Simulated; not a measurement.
# Tl2Ga2Se4, r2SCAN: a self-consistent calculation at fixed positions

Program: an electronic-structure code (development build), plane waves with its own PAW datasets. The cell is disordered. It was generated, and needn't be a real material.

## Input

Lengths are in Å, energies in eV and positions fractional. Keys for the starting density, mixing and convergence are left out.

```yaml
crystal:
  lattice:
    - [6.754126, -1.088141, 0.142162]
    - [0.057853, 6.719373, 0.66463]
    - [0.31159, -1.278249, 5.129119]
  atoms:
    - { symbol: Tl, position: [0.69059, 0.090267, 0.764581] }
    - { symbol: Tl, position: [0.448176, 0.375521, 0.24571] }
    - { symbol: Ga, position: [0.255831, 0.879976, 0.380144] }
    - { symbol: Ga, position: [0.830064, 0.689172, 0.107037] }
    - { symbol: Se, position: [0.960932, 0.133255, 0.234813] }
    - { symbol: Se, position: [0.198077, 0.255382, 0.757912] }
    - { symbol: Se, position: [0.959703, 0.534708, 0.561298] }
    - { symbol: Se, position: [0.368151, 0.698845, 0.831035] }
kpoints:
  mp_grid: { grid: [3, 3, 4], shift: [0.0, 0.0, 0.0] }
magnetization:
  spin_polarized: false
scf:
  occupations: { method: tetrahedron }
  lower_state_search: "off"
hamiltonian:
  pseudopotentials: { kind: paw }
  xc: r2scan
basis:
  ecutwfc: 500
```

## Result

- Free energy: -52408.9755 eV per cell, -6551.1219 eV per atom (its zero depends on the PAW datasets)
- Valence electrons: 116
- k-points at the start of the run: 19
- Spin: not polarised

Electrons near each atom are the smooth valence density's integral over a sphere (radii in Å: Tl 1.40, Ga 1.40, Se 1.40). The spheres may overlap, only waves up to 11 Å⁻¹ are summed, and the values aren't ionic charges.

| Atom | Electrons |
|---|---|
| Tl 1 | 11.17 |
| Tl 2 | 11.16 |
| Ga 3 | 11.54 |
| Ga 4 | 11.51 |
| Se 5 | 14.75 |
| Se 6 | 14.72 |
| Se 7 | 14.73 |
| Se 8 | 14.75 |

Long-wave Fourier components of the smooth valence density, as its integral over the cell times exp(-iG·r), in electrons:

| h k l | d, Å | Re | Im |
|---|---|---|---|
| 1 0 0 | 6.736 | 13.8 | -12.1 |
| 0 1 0 | 6.622 | -3.91 | -3.21 |
| 0 0 1 | 5.215 | -2.27 | 2.80 |
| 1 -1 0 | 5.072 | 0.41 | 7.88 |
| 1 1 0 | 4.436 | -0.27 | -6.22 |
| 0 1 -1 | 4.382 | 1.61 | 9.67 |
| 1 0 1 | 4.333 | -1.21 | -1.41 |
| 1 -1 1 | 3.997 | -1.18 | -6.25 |
| 1 0 -1 | 3.942 | -20.1 | 16.1 |
| 0 1 1 | 3.861 | 3.26 | -2.65 |
| 1 1 -1 | 3.417 | 8.31 | 20.7 |
| 2 0 0 | 3.368 | -4.00 | 23.9 |
| 1 -1 -1 | 3.358 | 35.0 | 26.2 |
| 1 1 1 | 3.342 | 0.96 | -11.8 |

This state isn't known to be the ground state.
